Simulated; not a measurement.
# Ag2Se4Al2, PBE: a self-consistent calculation at fixed positions

Program: an electronic-structure code (development build), plane waves with its own PAW datasets. The cell is strained, with displaced atoms. It was generated, and needn't be a real material.

## Input

Lengths are in Å, energies in eV and positions fractional. Keys for the starting density, mixing and convergence are left out.

```yaml
crystal:
  lattice:
    - [0.004651, 6.031881, -0.006697]
    - [5.945357, 0.004651, 0.029622]
    - [2.948272, 3.024309, -5.372395]
  atoms:
    - { symbol: Ag, position: [0.01877, 0.012093, 0.010224] }
    - { symbol: Ag, position: [0.740967, 0.323288, 0.505187] }
    - { symbol: Se, position: [0.358823, 0.379107, 0.747041] }
    - { symbol: Se, position: [0.649447, 0.127619, 0.267085] }
    - { symbol: Se, position: [0.87627, 0.879571, 0.772075] }
    - { symbol: Se, position: [0.135033, 0.539722, 0.221061] }
    - { symbol: Al, position: [0.492036, 0.4282, 0.044294] }
    - { symbol: Al, position: [0.312863, 0.763391, 0.489244] }
kpoints:
  mp_grid: { grid: [4, 4, 4], shift: [0.0, 0.5, 0.5] }
magnetization:
  spin_polarized: false
scf:
  occupations: { method: fermi_dirac }
  lower_state_search: "off"
hamiltonian:
  pseudopotentials: { kind: paw }
  xc: pbe
basis:
  ecutwfc: 420
```

## Result

- Free energy: -38133.5232 eV per cell, -4766.6904 eV per atom (its zero depends on the PAW datasets)
- Energy extrapolated to zero smearing: -38133.5223 eV per cell
- Valence electrons: 108
- k-points at the start of the run: 32
- Spin: not polarised

Electrons near each atom are the smooth valence density's integral over a sphere (radii in Å: Ag 1.40, Se 1.40, Al 1.40). The spheres may overlap, only waves up to 11 Å⁻¹ are summed, and the values aren't ionic charges.

| Atom | Electrons |
|---|---|
| Ag 1 | 18.24 |
| Ag 2 | 18.47 |
| Se 3 | 15.42 |
| Se 4 | 15.26 |
| Se 5 | 14.95 |
| Se 6 | 15.37 |
| Al 7 | 2.21 |
| Al 8 | 1.97 |

Long-wave Fourier components of the smooth valence density, as the integral over the cell of the density times exp(-iG·r), in electrons:

| h k l | d, Å | Re | Im |
|---|---|---|---|
| 0 0 1 | 5.384 | 2.65 | -0.85 |
| 1 0 1 | 5.267 | 21.5 | -18.8 |
| 1 0 0 | 5.257 | 15.3 | 12.6 |
| 0 1 0 | 5.226 | 3.92 | -21.5 |
| 0 1 1 | 5.183 | 13.9 | 17.1 |
| 1 1 1 | 4.237 | -1.85 | 8.70 |
| 1 -1 0 | 4.231 | 4.30 | 2.78 |
| 1 -1 1 | 3.341 | 33.7 | 49.4 |
| 1 1 0 | 3.339 | 23.1 | 37.2 |
| 1 1 2 | 3.321 | 28.1 | -51.8 |
| 1 -1 -1 | 3.313 | 20.7 | -35.6 |
| 1 0 2 | 3.087 | 3.78 | 8.15 |
| 0 1 -1 | 3.086 | 21.5 | 10.5 |
| 1 0 -1 | 3.081 | 15.4 | -14.7 |

This state isn't known to be the ground state.
